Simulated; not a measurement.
# Co2As2Se2, PBEsol: a self-consistent calculation at fixed positions

Program: an electronic-structure code (development build), plane waves with its own PAW datasets. The cell is a known structure type with other elements put in, then strained and with its atoms displaced. It was generated, and needn't be a real material.

## Input

Lengths are in Å, energies in eV and positions fractional. Keys for the starting density, mixing and convergence are left out.

```yaml
crystal:
  lattice:
    - [4.664461, 0.036865, -0.015539]
    - [0.044308, 5.653828, 0.102207]
    - [-0.02329, 0.062138, 3.530812]
  atoms:
    - { symbol: Co, position: [0.230347, 0.018302, 0.209383] }
    - { symbol: Co, position: [0.767255, 0.506818, 0.757276] }
    - { symbol: As, position: [0.056507, 0.36941, 0.264658] }
    - { symbol: As, position: [0.946149, 0.864341, 0.740073] }
    - { symbol: Se, position: [0.457921, 0.643637, 0.249629] }
    - { symbol: Se, position: [0.562028, 0.121005, 0.758451] }
kpoints:
  mp_grid: { grid: [4, 3, 5], shift: [0.5, 0.0, 0.0] }
magnetization:
  spin_polarized: false
scf:
  occupations: { method: fermi_dirac }
  lower_state_search: "off"
hamiltonian:
  pseudopotentials: { kind: paw }
  xc: pbesol
basis:
  ecutwfc: 420
```

## Result

- Free energy: -30662.4789 eV per cell, -5110.4132 eV per atom (its zero depends on the PAW datasets)
- Energy extrapolated to zero smearing: -30662.4580 eV per cell
- Valence electrons: 96
- k-points at the start of the run: 30
- Spin: not polarised

Electrons near each atom are the smooth valence density's integral over a sphere (radii in Å: Co 1.39, As 1.40, Se 1.40). The spheres may overlap, only waves up to 11 Å⁻¹ are summed, and the values aren't ionic charges.

| Atom | Electrons |
|---|---|
| Co 1 | 17.35 |
| Co 2 | 17.30 |
| As 3 | 14.39 |
| As 4 | 14.42 |
| Se 5 | 15.23 |
| Se 6 | 15.28 |

Long-wave Fourier components of the smooth valence density, as its integral over the cell times exp(-iG·r), in electrons:

| h k l | d, Å | Re | Im |
|---|---|---|---|
| 0 1 0 | 5.651 | 1.07 | 0.50 |
| 1 0 0 | 4.664 | 1.63 | 1.41 |
| 1 1 0 | 3.626 | -3.05 | -18.2 |
| 1 -1 0 | 3.569 | 1.30 | -15.5 |
| 0 0 1 | 3.529 | 3.04 | 0.43 |
| 0 1 1 | 3.042 | 2.41 | 2.71 |
| 0 1 -1 | 2.946 | 4.00 | -3.60 |
| 1 0 -1 | 2.828 | 35.6 | -2.60 |
| 0 2 0 | 2.825 | 20.3 | -5.33 |
| 1 0 1 | 2.800 | -38.3 | -1.83 |
| 1 -1 -1 | 2.549 | -25.5 | 1.06 |
| 1 1 1 | 2.548 | -26.2 | -5.49 |
| 1 1 -1 | 2.510 | 26.5 | -0.77 |
| 1 -1 1 | 2.472 | 25.0 | -8.86 |

This state isn't known to be the ground state.
